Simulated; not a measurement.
# As8Pd7CdBa4, r2SCAN: a self-consistent calculation at fixed positions

Program: an electronic-structure code (development build), plane waves with its own PAW datasets. The cell is a crystal's, with a point defect. It was generated, and needn't be a real material.

## Input

Lengths are in Å, energies in eV and positions fractional. Keys for the starting density, mixing and convergence are left out.

```yaml
crystal:
  lattice:
    - [2.108061, 1.682821, 6.426181]
    - [8.324128, -0.30398, 0.129346]
    - [3.858084, 8.00294, -0.286759]
  atoms:
    - { symbol: As, position: [0.699056, 0.181288, 0.328351] }
    - { symbol: As, position: [0.694286, 0.668847, 0.329598] }
    - { symbol: As, position: [0.698955, 0.409686, 0.8307] }
    - { symbol: As, position: [0.699043, 0.906581, 0.83544] }
    - { symbol: As, position: [0.300694, 0.087443, 0.17315] }
    - { symbol: As, position: [0.287817, 0.590213, 0.175999] }
    - { symbol: As, position: [0.311158, 0.34512, 0.676979] }
    - { symbol: As, position: [0.263434, 0.849717, 0.673105] }
    - { symbol: Pd, position: [0.490867, 0.061342, 0.629322] }
    - { symbol: Pd, position: [0.502073, 0.56968, 0.627808] }
    - { symbol: Pd, position: [0.509887, 0.315039, 0.120572] }
    - { symbol: Pd, position: [0.493308, 0.812412, 0.131253] }
    - { symbol: Pd, position: [0.500569, 0.189585, 0.879197] }
    - { symbol: Pd, position: [0.503776, 0.685625, 0.870233] }
    - { symbol: Pd, position: [0.489403, 0.426495, 0.37777] }
    - { symbol: Cd, position: [0.502387, 0.943487, 0.380036] }
    - { symbol: Ba, position: [0.99722, 0.007915, 0.999305] }
    - { symbol: Ba, position: [0.980965, 0.500958, 0.007645] }
    - { symbol: Ba, position: [0.014925, 0.233893, 0.502455] }
    - { symbol: Ba, position: [0.008062, 0.753834, 0.494128] }
kpoints:
  mp_grid: { grid: [3, 3, 3], shift: [0.0, 0.0, 0.5] }
magnetization:
  spin_polarized: false
scf:
  occupations: { method: fermi_dirac }
  lower_state_search: "off"
hamiltonian:
  pseudopotentials: { kind: paw }
  xc: r2scan
basis:
  ecutwfc: 500
```

## Result

- Free energy: -119955.4047 eV per cell, -5997.7702 eV per atom (its zero depends on the PAW datasets)
- Energy extrapolated to zero smearing: -119955.2103 eV per cell
- Valence electrons: 306
- k-points at the start of the run: 14
- Spin: not polarised

Electrons near each atom are the smooth valence density's integral over a sphere (radii in Å: As 1.40, Pd 1.40, Cd 1.40, Ba 1.40). The spheres may overlap, only waves up to 11 Å⁻¹ are summed, and the values aren't ionic charges.

| Atom | Electrons |
|---|---|
| As 1 | 14.58 |
| As 2 | 14.42 |
| As 3 | 14.49 |
| As 4 | 14.34 |
| As 5 | 14.45 |
| As 6 | 14.32 |
| As 7 | 14.45 |
| As 8 | 14.31 |
| Pd 9 | 17.56 |
| Pd 10 | 17.62 |
| Pd 11 | 17.65 |
| Pd 12 | 17.65 |
| Pd 13 | 17.66 |
| Pd 14 | 17.54 |
| Pd 15 | 17.70 |
| Cd 16 | 19.24 |
| Ba 17 | 7.36 |
| Ba 18 | 7.36 |
| Ba 19 | 7.38 |
| Ba 20 | 7.38 |

Long-wave Fourier components of the smooth valence density, as its integral over the cell times exp(-iG·r), in electrons:

| h k l | d, Å | Re | Im |
|---|---|---|---|
| 0 0 1 | 7.938 | -0.93 | -1.13 |
| 0 1 0 | 7.468 | 2.55 | -0.81 |
| 0 1 1 | 6.667 | -3.48 | -2.06 |
| 1 0 0 | 6.462 | -133 | -1.64 |
| 1 1 1 | 5.862 | 1.23 | 2.32 |
| 1 0 1 | 5.673 | 1.08 | 5.38 |
| 1 1 0 | 5.481 | 1.71 | 0.24 |
| 0 1 -1 | 4.708 | -2.01 | -0.56 |
| 1 0 -1 | 4.537 | 0.75 | 2.46 |
| 1 -1 0 | 4.451 | -0.81 | -5.94 |
| 1 1 2 | 4.201 | -4.00 | -3.34 |
| 0 1 2 | 4.124 | 3.20 | -1.35 |
| 1 2 1 | 3.984 | -39.3 | 4.15 |
| 0 0 2 | 3.969 | -32.0 | 3.43 |

This state isn't known to be the ground state.
